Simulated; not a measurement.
# Ni4Sn8, a composed functional: a self-consistent calculation at fixed positions

Program: an electronic-structure code (development build), plane waves with its own PAW datasets. The cell is a known structure type with other elements put in, at an estimated volume. It was generated, and needn't be a real material.

## Input

Lengths are in Å, energies in eV and positions fractional. Keys for the starting density, mixing and convergence are left out.

```yaml
crystal:
  lattice:
    - [3.70014022, 0.0, 5.88299368]
    - [0.0, 5.87205482, 0.0]
    - [-3.76395454, 0.0, 5.88299368]
  atoms:
    - { symbol: Ni, position: [0.2389, 0.97981, 0.78756] }
    - { symbol: Ni, position: [0.7611, 0.47981, 0.71244] }
    - { symbol: Ni, position: [0.7611, 0.02019, 0.21244] }
    - { symbol: Ni, position: [0.2389, 0.52019, 0.28756] }
    - { symbol: Sn, position: [0.1043, 0.2122, 0.1012] }
    - { symbol: Sn, position: [0.8957, 0.7122, 0.3988] }
    - { symbol: Sn, position: [0.8957, 0.7878, 0.8988] }
    - { symbol: Sn, position: [0.1043, 0.2878, 0.6012] }
    - { symbol: Sn, position: [0.4058, 0.707, 0.896] }
    - { symbol: Sn, position: [0.5942, 0.207, 0.604] }
    - { symbol: Sn, position: [0.5942, 0.293, 0.104] }
    - { symbol: Sn, position: [0.4058, 0.793, 0.396] }
kpoints:
  mp_grid: { grid: [3, 3, 3], shift: [0.5, 0.5, 0.5] }
magnetization:
  spin_polarized: false
scf:
  occupations: { method: fermi_dirac, width: 0.0965 }
  lower_state_search: "off"
hamiltonian:
  pseudopotentials: { kind: paw }
  xc: { exchange: { pbe: 0.81, b88: 0.19 }, correlation: pbe }
basis:
  ecutwfc: 420
```

## Result

- Free energy: -71589.2428 eV per cell, -5965.7702 eV per atom (its zero depends on the PAW datasets)
- Energy extrapolated to zero smearing: -71589.1643 eV per cell
- Valence electrons: 184
- k-points at the start of the run: 10
- Spin: not polarised

Electrons near each atom are the smooth valence density's integral over a sphere (radii in Å: Ni 1.38, Sn 1.40). The spheres may overlap, only waves up to 11 Å⁻¹ are summed, and the values aren't ionic charges.

| Atom | Electrons |
|---|---|
| Ni 1 | 18.08 |
| Ni 2 | 18.08 |
| Ni 3 | 18.08 |
| Ni 4 | 18.08 |
| Sn 5 | 12.31 |
| Sn 6 | 12.31 |
| Sn 7 | 12.31 |
| Sn 8 | 12.31 |
| Sn 9 | 12.30 |
| Sn 10 | 12.30 |
| Sn 11 | 12.30 |
| Sn 12 | 12.30 |

Long-wave Fourier components of the smooth valence density, as its integral over the cell times exp(-iG·r), in electrons:

| h k l | d, Å | Re | Im |
|---|---|---|---|
| 1 0 0 | 6.287 | 2.92 | 0.00 |
| 0 1 1 | 4.301 | 13.6 | 0.00 |
| 0 1 -1 | 4.301 | 13.6 | 0.00 |
| 1 1 0 | 4.292 | 5.67 | 0.00 |
| 1 -1 0 | 4.292 | -5.67 | 0.00 |
| 1 1 1 | 4.156 | 66.8 | 0.00 |
| 1 -1 1 | 4.156 | 66.8 | 0.00 |
| 1 0 2 | 3.480 | 21.9 | 0.00 |
| 0 0 2 | 3.159 | -31.0 | 0.00 |
| 1 1 -1 | 3.150 | -35.9 | 0.00 |
| 1 -1 -1 | 3.150 | -35.9 | 0.00 |
| 2 0 0 | 3.144 | -33.9 | 0.00 |
| 1 1 2 | 2.994 | -6.35 | 0.00 |
| 1 -1 2 | 2.994 | 6.35 | 0.00 |

This state isn't known to be the ground state.
